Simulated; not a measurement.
# Hg2Tb2, PBE +U: a self-consistent calculation at fixed positions

Program: an electronic-structure code (development build), plane waves with its own PAW datasets. The cell matches entry 1537653 of the Crystallography Open Database, at 1.001 times its volume per atom.

## Input

Lengths are in Å, energies in eV and positions fractional. Keys for the starting density, mixing and convergence are left out.

```yaml
crystal:
  lattice:
    - [3.67970482, 3.67970482, 0.0]
    - [0.0, 3.67970482, 3.67970482]
    - [3.67970482, 0.0, 3.67970482]
  atoms:
    - { symbol: Hg, position: [0.0, 0.0, 0.0] }
    - { symbol: Hg, position: [0.5, 0.5, 0.5] }
    - { symbol: Tb, position: [0.25, 0.25, 0.25] }
    - { symbol: Tb, position: [0.75, 0.75, 0.75] }
kpoints:
  mp_grid: { grid: [4, 4, 4], shift: [0.0, 0.0, 0.0] }
magnetization:
  spin_polarized: true
scf:
  occupations: { method: fermi_dirac }
hamiltonian:
  pseudopotentials: { kind: paw }
  xc: pbe
  hubbard: { projectors: atomic, sites: [{ species: Tb, l: f, u_eff: 3.84 }] }
basis:
  ecutwfc: 420
```

## Result

- Free energy: -47515.6978 eV per cell, -11878.9244 eV per atom (its zero depends on the PAW datasets)
- Energy extrapolated to zero smearing: -47515.6397 eV per cell
- Valence electrons: 78
- k-points at the start of the run: 36 (the crystal's symmetry wasn't imposed)
- Spin: collinear
- Total spin moment of the cell: about -13.2 μB

Electrons near each atom are the smooth valence density's integral over a sphere (radii in Å: Hg 1.40, Tb 1.40). The spheres may overlap, only waves up to 11 Å⁻¹ are summed, and the values aren't ionic charges. The spin moments are the program's own, from other spheres that don't overlap.

| Atom | Electrons | Spin moment, μB |
|---|---|---|
| Hg 1 | 18.70 | -0.03 |
| Hg 2 | 18.70 | -0.03 |
| Tb 3 | 16.69 | -6.27 |
| Tb 4 | 16.69 | -6.27 |

Long-wave Fourier components of the smooth valence density, as its integral over the cell times exp(-iG·r), in electrons:

| h k l | d, Å | Re | Im |
|---|---|---|---|
| 1 0 1 | 3.680 | 2.63 | 0.00 |
| 1 1 0 | 3.680 | 2.63 | 0.00 |
| 0 1 1 | 3.680 | 2.63 | 0.00 |
| 0 1 -1 | 2.602 | 42.0 | 0.00 |
| 1 0 -1 | 2.602 | 42.0 | 0.00 |
| 1 2 1 | 2.602 | 42.0 | 0.00 |
| 1 -1 0 | 2.602 | 42.0 | 0.00 |
| 1 1 2 | 2.602 | 42.0 | 0.00 |
| 2 1 1 | 2.602 | 42.0 | 0.00 |
| 0 2 0 | 2.124 | 0.33 | 0.00 |
| 0 0 2 | 2.124 | 0.33 | 0.00 |
| 2 0 0 | 2.124 | 0.33 | 0.00 |
| 2 2 2 | 2.124 | 0.33 | 0.00 |
| 2 0 2 | 1.840 | 26.8 | 0.00 |

This state isn't known to be the ground state. An open f shell has many self-consistent states, and a run often ends in a higher one.
